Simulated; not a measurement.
# Tm5Ni5Sb5, PBE: a self-consistent calculation at fixed positions

Program: an electronic-structure code (development build), plane waves with its own PAW datasets. The cell is a slab in vacuum. It was generated, and needn't be a real material.

## Input

Lengths are in Å, energies in eV and positions fractional. Keys for the starting density, mixing and convergence are left out.

```yaml
crystal:
  lattice:
    - [4.405204, 0.0, 0.0]
    - [2.202349, 3.856965, 0.0]
    - [0.0, 0.0, 30.405828]
  atoms:
    - { symbol: Tm, position: [0.646522, 0.619814, 0.034893] }
    - { symbol: Tm, position: [0.951496, 0.985548, 0.152831] }
    - { symbol: Tm, position: [0.31946, 0.241636, 0.277943] }
    - { symbol: Tm, position: [0.609204, 0.625143, 0.399604] }
    - { symbol: Tm, position: [0.982244, 0.925711, 0.517998] }
    - { symbol: Ni, position: [0.30908, 0.280337, 0.016787] }
    - { symbol: Ni, position: [0.615427, 0.625124, 0.138637] }
    - { symbol: Ni, position: [0.935747, 0.99923, 0.250336] }
    - { symbol: Ni, position: [0.295847, 0.294547, 0.373884] }
    - { symbol: Ni, position: [0.637176, 0.604661, 0.482673] }
    - { symbol: Sb, position: [0.273579, 0.306895, 0.103186] }
    - { symbol: Sb, position: [0.614826, 0.695757, 0.216518] }
    - { symbol: Sb, position: [0.988773, 0.9235, 0.343009] }
    - { symbol: Sb, position: [0.309418, 0.289183, 0.450602] }
    - { symbol: Sb, position: [0.576605, 0.626237, 0.576136] }
kpoints:
  mp_grid: { grid: [5, 5, 1], shift: [0.0, 0.0, 0.0] }
magnetization:
  spin_polarized: false
scf:
  occupations: { method: fermi_dirac }
  lower_state_search: "off"
hamiltonian:
  pseudopotentials: { kind: paw }
  xc: pbe
basis:
  ecutwfc: 420
```

## Result

- Free energy: -126182.2184 eV per cell, -8412.1479 eV per atom (its zero depends on the PAW datasets)
- Energy extrapolated to zero smearing: -126181.1333 eV per cell
- Valence electrons: 280
- k-points at the start of the run: 13
- Spin: not polarised

Electrons near each atom are the smooth valence density's integral over a sphere (radii in Å: Tm 1.40, Ni 1.38, Sb 1.40). The spheres may overlap, only waves up to 11 Å⁻¹ are summed, and the values aren't ionic charges.

| Atom | Electrons |
|---|---|
| Tm 1 | 20.99 |
| Tm 2 | 21.17 |
| Tm 3 | 21.06 |
| Tm 4 | 21.17 |
| Tm 5 | 20.90 |
| Ni 6 | 17.54 |
| Ni 7 | 17.97 |
| Ni 8 | 17.76 |
| Ni 9 | 17.99 |
| Ni 10 | 17.73 |
| Sb 11 | 13.27 |
| Sb 12 | 13.33 |
| Sb 13 | 13.27 |
| Sb 14 | 13.37 |
| Sb 15 | 13.02 |

Long-wave Fourier components of the smooth valence density, as its integral over the cell times exp(-iG·r), in electrons:

| h k l | d, Å | Re | Im |
|---|---|---|---|
| 0 0 1 | 30.406 | -31.5 | -139 |
| 0 0 2 | 15.203 | 39.2 | -16.2 |
| 0 0 3 | 10.135 | -18.9 | -29.8 |
| 0 0 4 | 7.601 | 18.2 | -14.7 |
| 0 0 5 | 6.081 | 8.83 | -2.23 |
| 0 0 6 | 5.068 | 13.7 | -17.1 |
| 0 0 7 | 4.344 | 26.7 | 12.5 |
| 0 1 0 | 3.857 | -13.4 | 9.47 |
| 0 1 1 | 3.826 | -11.4 | -25.0 |
| 0 1 -1 | 3.826 | 5.40 | -3.96 |
| 1 0 0 | 3.825 | -26.5 | 7.71 |
| 1 1 0 | 3.825 | -4.91 | -23.2 |
| 0 0 8 | 3.801 | 67.6 | -48.5 |
| 1 0 1 | 3.796 | -5.51 | -0.13 |

This state isn't known to be the ground state.
